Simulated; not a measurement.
# Fe6Sn2, PBE: a self-consistent calculation at fixed positions

Program: an electronic-structure code (development build), plane waves with its own PAW datasets. The cell is strained, with displaced atoms. It was generated, and needn't be a real material.

## Input

Lengths are in Å, energies in eV and positions fractional. Keys for the starting density, mixing and convergence are left out.

```yaml
crystal:
  lattice:
    - [2.723407, 4.755275, 0.050002]
    - [-2.843841, 4.824807, 0.03836]
    - [0.009302, 0.04076, 4.317974]
  atoms:
    - { symbol: Fe, position: [0.841755, 0.849339, 0.292507] }
    - { symbol: Fe, position: [0.1664, 0.721319, 0.791621] }
    - { symbol: Fe, position: [0.330633, 0.841781, 0.275639] }
    - { symbol: Fe, position: [0.13453, 0.152243, 0.750967] }
    - { symbol: Fe, position: [0.880613, 0.296068, 0.198682] }
    - { symbol: Fe, position: [0.705563, 0.210846, 0.754258] }
    - { symbol: Sn, position: [0.369332, 0.348841, 0.241819] }
    - { symbol: Sn, position: [0.67727, 0.658749, 0.754409] }
kpoints:
  mp_grid: { grid: [4, 4, 4], shift: [0.0, 0.5, 0.5] }
magnetization:
  spin_polarized: false
scf:
  occupations: { method: fermi_dirac }
  lower_state_search: "off"
hamiltonian:
  pseudopotentials: { kind: paw }
  xc: pbe
basis:
  ecutwfc: 420
```

## Result

- Free energy: -38927.0556 eV per cell, -4865.8820 eV per atom (its zero depends on the PAW datasets)
- Energy extrapolated to zero smearing: -38926.6839 eV per cell
- Valence electrons: 124
- k-points at the start of the run: 32
- Spin: not polarised

Electrons near each atom are the smooth valence density's integral over a sphere (radii in Å: Fe 1.40, Sn 1.40). The spheres may overlap, only waves up to 11 Å⁻¹ are summed, and the values aren't ionic charges.

| Atom | Electrons |
|---|---|
| Fe 1 | 15.62 |
| Fe 2 | 15.79 |
| Fe 3 | 15.76 |
| Fe 4 | 15.97 |
| Fe 5 | 15.94 |
| Fe 6 | 16.03 |
| Sn 7 | 12.43 |
| Sn 8 | 12.55 |

Long-wave Fourier components of the smooth valence density, as the integral over the cell of the density times exp(-iG·r), in electrons:

| h k l | d, Å | Re | Im |
|---|---|---|---|
| 0 1 0 | 4.865 | 8.28 | -1.25 |
| 1 1 0 | 4.788 | 19.3 | -7.96 |
| 1 0 0 | 4.761 | 11.0 | 1.76 |
| 0 0 1 | 4.317 | 3.31 | 0.87 |
| 0 1 1 | 3.238 | -0.79 | -7.23 |
| 1 1 1 | 3.237 | 8.67 | 4.97 |
| 0 1 -1 | 3.220 | -8.82 | -3.43 |
| 1 0 1 | 3.219 | 3.42 | 2.73 |
| 1 0 -1 | 3.177 | 2.68 | -4.54 |
| 1 1 -1 | 3.177 | 0.12 | -9.56 |
| 1 2 0 | 2.800 | -6.88 | -8.07 |
| 1 -1 0 | 2.783 | -4.65 | 0.61 |
| 2 1 0 | 2.740 | -4.47 | -7.23 |
| 0 2 0 | 2.433 | -41.8 | 6.66 |

This state isn't known to be the ground state. Spin polarisation was switched off, and a magnetic state may lie much lower.
